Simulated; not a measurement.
# CuCl3K, PBE0: a self-consistent calculation at fixed positions

Program: an electronic-structure code (development build), plane waves with its own PAW datasets. The cell is a known structure type with other elements put in, at an estimated volume. It was generated, and needn't be a real material.

## Input

Lengths are in Å, energies in eV and positions fractional. Keys for the starting density, mixing and convergence are left out.

```yaml
crystal:
  lattice:
    - [4.83854839, 0.0, 0.0]
    - [0.0, 4.83854839, 0.0]
    - [0.0, 0.0, 4.83854839]
  atoms:
    - { symbol: Cu, position: [0.5, 0.5, 0.5], spin: 1.0 }
    - { symbol: Cl, position: [0.5, 0.5, 0.0] }
    - { symbol: Cl, position: [0.0, 0.5, 0.5] }
    - { symbol: Cl, position: [0.5, 0.0, 0.5] }
    - { symbol: K, position: [0.0, 0.0, 0.0] }
kpoints:
  mp_grid: { grid: [4, 4, 4], shift: [0, 0, 0] }
magnetization:
  spin_polarized: true
scf:
  occupations: { method: fermi_dirac }
hamiltonian:
  pseudopotentials: { kind: paw }
  xc: pbe0
basis:
  ecutwfc: 420
```

## Result

- Free energy: -11409.6827 eV per cell, -2281.9365 eV per atom (its zero depends on the PAW datasets)
- Energy extrapolated to zero smearing: -11409.6801 eV per cell
- Valence electrons: 49
- k-points at the start of the run: 10
- Spin: collinear
- Total spin moment of the cell: about -1.0 μB

Electrons near each atom are the smooth valence density's integral over a sphere (radii in Å: Cu 1.40, Cl 1.28, K 1.40). The spheres may overlap, only waves up to 11 Å⁻¹ are summed, and the values aren't ionic charges. The spin moments are the program's own, from other spheres that don't overlap.

| Atom | Electrons | Spin moment, μB |
|---|---|---|
| Cu 1 | 18.25 | -0.68 |
| Cl 2 | 6.27 | -0.11 |
| Cl 3 | 6.27 | -0.11 |
| Cl 4 | 6.29 | -0.06 |
| K 5 | 7.79 | 0.00 |

Long-wave Fourier components of the smooth valence density, as its integral over the cell times exp(-iG·r), in electrons:

| h k l | d, Å | Re | Im |
|---|---|---|---|
| 0 0 1 | 4.838 | -15.3 | 0.00 |
| 0 1 0 | 4.838 | -15.2 | 0.00 |
| 1 0 0 | 4.838 | -15.3 | 0.00 |
| 0 1 1 | 3.421 | 16.5 | 0.00 |
| 0 1 -1 | 3.421 | 16.5 | 0.00 |
| 1 0 1 | 3.421 | 16.6 | 0.00 |
| 1 0 -1 | 3.421 | 16.6 | 0.00 |
| 1 1 0 | 3.421 | 16.5 | 0.00 |
| 1 -1 0 | 3.421 | 16.5 | 0.00 |
| 1 1 1 | 2.793 | 0.23 | 0.00 |
| 1 1 -1 | 2.793 | 0.23 | 0.00 |
| 1 -1 1 | 2.793 | 0.23 | 0.00 |
| 1 -1 -1 | 2.793 | 0.23 | 0.00 |
| 0 0 2 | 2.419 | 24.1 | 0.00 |

This state isn't known to be the ground state.
